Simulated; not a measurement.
# Sb2Te4SnZn2C2O6, PBE: a self-consistent calculation at fixed positions

Program: an electronic-structure code (development build), plane waves with its own PAW datasets. The cell is a stack of two films. It was generated, and needn't be a real material.

## Input

Lengths are in Å, energies in eV and positions fractional. Keys for the starting density, mixing and convergence are left out.

```yaml
crystal:
  lattice:
    - [4.532912, -0.024011, 0.014483]
    - [2.28725, -3.913247, 0.048758]
    - [0.061234, -0.202691, 19.27212]
  atoms:
    - { symbol: Sb, position: [0.343762, 0.673165, 0.153197] }
    - { symbol: Sb, position: [0.326663, 0.664394, 0.4334] }
    - { symbol: Te, position: [0.675061, 0.988825, 0.24959] }
    - { symbol: Te, position: [0.008796, 0.328774, 0.335613] }
    - { symbol: Sn, position: [0.019464, 0.319768, 0.636624] }
    - { symbol: Te, position: [0.667508, 0.011564, 0.534248] }
    - { symbol: Te, position: [0.019958, 0.324356, 0.051437] }
    - { symbol: Zn, position: [0.515856, 0.319717, 0.946717] }
    - { symbol: Zn, position: [0.18052, 0.979003, 0.807043] }
    - { symbol: C, position: [0.854712, 0.65257, 0.875393] }
    - { symbol: C, position: [0.507851, 0.318687, 0.731543] }
    - { symbol: O, position: [0.57092, 0.926002, 0.873982] }
    - { symbol: O, position: [0.102679, 0.669312, 0.877176] }
    - { symbol: O, position: [0.822051, 0.394724, 0.873563] }
    - { symbol: O, position: [0.757851, 0.066535, 0.7323] }
    - { symbol: O, position: [0.249289, 0.327152, 0.729523] }
    - { symbol: O, position: [0.504547, 0.594929, 0.733982] }
kpoints:
  mp_grid: { grid: [5, 5, 1], shift: [0.5, 0.0, 0.0] }
magnetization:
  spin_polarized: false
scf:
  occupations: { method: fermi_dirac }
  lower_state_search: "off"
hamiltonian:
  pseudopotentials: { kind: paw }
  xc: pbe
basis:
  ecutwfc: 420
```

## Result

- Free energy: -57452.0915 eV per cell, -3379.5348 eV per atom (its zero depends on the PAW datasets)
- Energy extrapolated to zero smearing: -57452.0717 eV per cell
- Valence electrons: 176
- k-points at the start of the run: 13
- Spin: not polarised

Electrons near each atom are the smooth valence density's integral over a sphere (radii in Å: Sb 1.40, Te 1.40, Sn 1.40, Zn 1.40, C 1.06, O 0.95). The spheres may overlap, only waves up to 11 Å⁻¹ are summed, and the values aren't ionic charges.

| Atom | Electrons |
|---|---|
| Sb 1 | 12.83 |
| Sb 2 | 12.83 |
| Te 3 | 14.01 |
| Te 4 | 14.00 |
| Sn 5 | 12.06 |
| Te 6 | 14.03 |
| Te 7 | 13.99 |
| Zn 8 | 10.99 |
| Zn 9 | 11.17 |
| C 10 | 6.83 |
| C 11 | 7.56 |
| O 12 | 6.05 |
| O 13 | 6.19 |
| O 14 | 6.04 |
| O 15 | 6.24 |
| O 16 | 6.26 |
| O 17 | 6.03 |

Long-wave Fourier components of the smooth valence density, as its integral over the cell times exp(-iG·r), in electrons:

| h k l | d, Å | Re | Im |
|---|---|---|---|
| 0 0 1 | 19.269 | 5.78 | 13.5 |
| 0 0 2 | 9.634 | -14.2 | 13.2 |
| 0 0 3 | 6.423 | -7.14 | 0.17 |
| 0 0 4 | 4.817 | -1.19 | -1.56 |
| 1 1 0 | 3.937 | -0.02 | -1.55 |
| 1 0 0 | 3.901 | 1.15 | -2.90 |
| 0 1 0 | 3.900 | -3.31 | -18.1 |
| 1 1 1 | 3.870 | 4.03 | -5.17 |
| 0 0 5 | 3.854 | -14.2 | -0.12 |
| 1 1 -1 | 3.845 | 2.99 | -5.82 |
| 0 1 1 | 3.839 | -0.06 | -1.12 |
| 1 0 -1 | 3.828 | 0.68 | -4.71 |
| 1 0 1 | 3.820 | 0.87 | -4.09 |
| 0 1 -1 | 3.807 | -21.4 | -6.24 |

This state isn't known to be the ground state.
